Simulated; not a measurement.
# SiAs, PBE: a self-consistent calculation at fixed positions

Program: an electronic-structure code (development build), plane waves with its own PAW datasets. The cell is a known structure type with other elements put in, at an estimated volume. It was generated, and needn't be a real material.

## Input

Lengths are in Å, energies in eV and positions fractional. Keys for the starting density, mixing and convergence are left out.

```yaml
crystal:
  lattice:
    - [0.0, 2.648598, 2.648598]
    - [2.648598, 0.0, 2.648598]
    - [2.648598, 2.648598, 0.0]
  atoms:
    - { symbol: Si, position: [0.0, 0.0, 0.0] }
    - { symbol: As, position: [0.25, 0.25, 0.25] }
kpoints:
  mp_grid: { grid: [6, 6, 6], shift: [0.0, 0.0, 0.0] }
magnetization:
  spin_polarized: false
scf:
  occupations: { method: fermi_dirac }
  lower_state_search: "off"
hamiltonian:
  pseudopotentials: { kind: paw }
  xc: pbe
basis:
  ecutwfc: 420
```

## Result

- Free energy: -5490.9158 eV per cell, -2745.4579 eV per atom (its zero depends on the PAW datasets)
- Energy extrapolated to zero smearing: -5490.8936 eV per cell
- Valence electrons: 19
- k-points at the start of the run: 16
- Spin: not polarised

Electrons near each atom are the smooth valence density's integral over a sphere (radii in Å: Si 1.40, As 1.40). The spheres may overlap, only waves up to 11 Å⁻¹ are summed, and the values aren't ionic charges.

| Atom | Electrons |
|---|---|
| Si 1 | 3.76 |
| As 2 | 14.58 |

Long-wave Fourier components of the smooth valence density, as its integral over the cell times exp(-iG·r), in electrons:

| h k l | d, Å | Re | Im |
|---|---|---|---|
| 0 1 0 | 3.058 | 1.12 | -10.2 |
| 1 0 0 | 3.058 | 1.12 | -10.2 |
| 1 1 1 | 3.058 | 1.12 | 10.2 |
| 0 0 1 | 3.058 | 1.12 | -10.2 |
| 0 1 1 | 2.649 | -8.52 | 0.00 |
| 1 0 1 | 2.649 | -8.52 | 0.00 |
| 1 1 0 | 2.649 | -8.52 | 0.00 |
| 1 2 1 | 1.873 | 6.62 | 0.00 |
| 1 -1 0 | 1.873 | 6.62 | 0.00 |
| 2 1 1 | 1.873 | 6.62 | 0.00 |
| 0 1 -1 | 1.873 | 6.62 | 0.00 |
| 1 0 -1 | 1.873 | 6.62 | 0.00 |
| 1 1 2 | 1.873 | 6.62 | 0.00 |
| 0 2 1 | 1.597 | -0.23 | 5.46 |

This state isn't known to be the ground state.
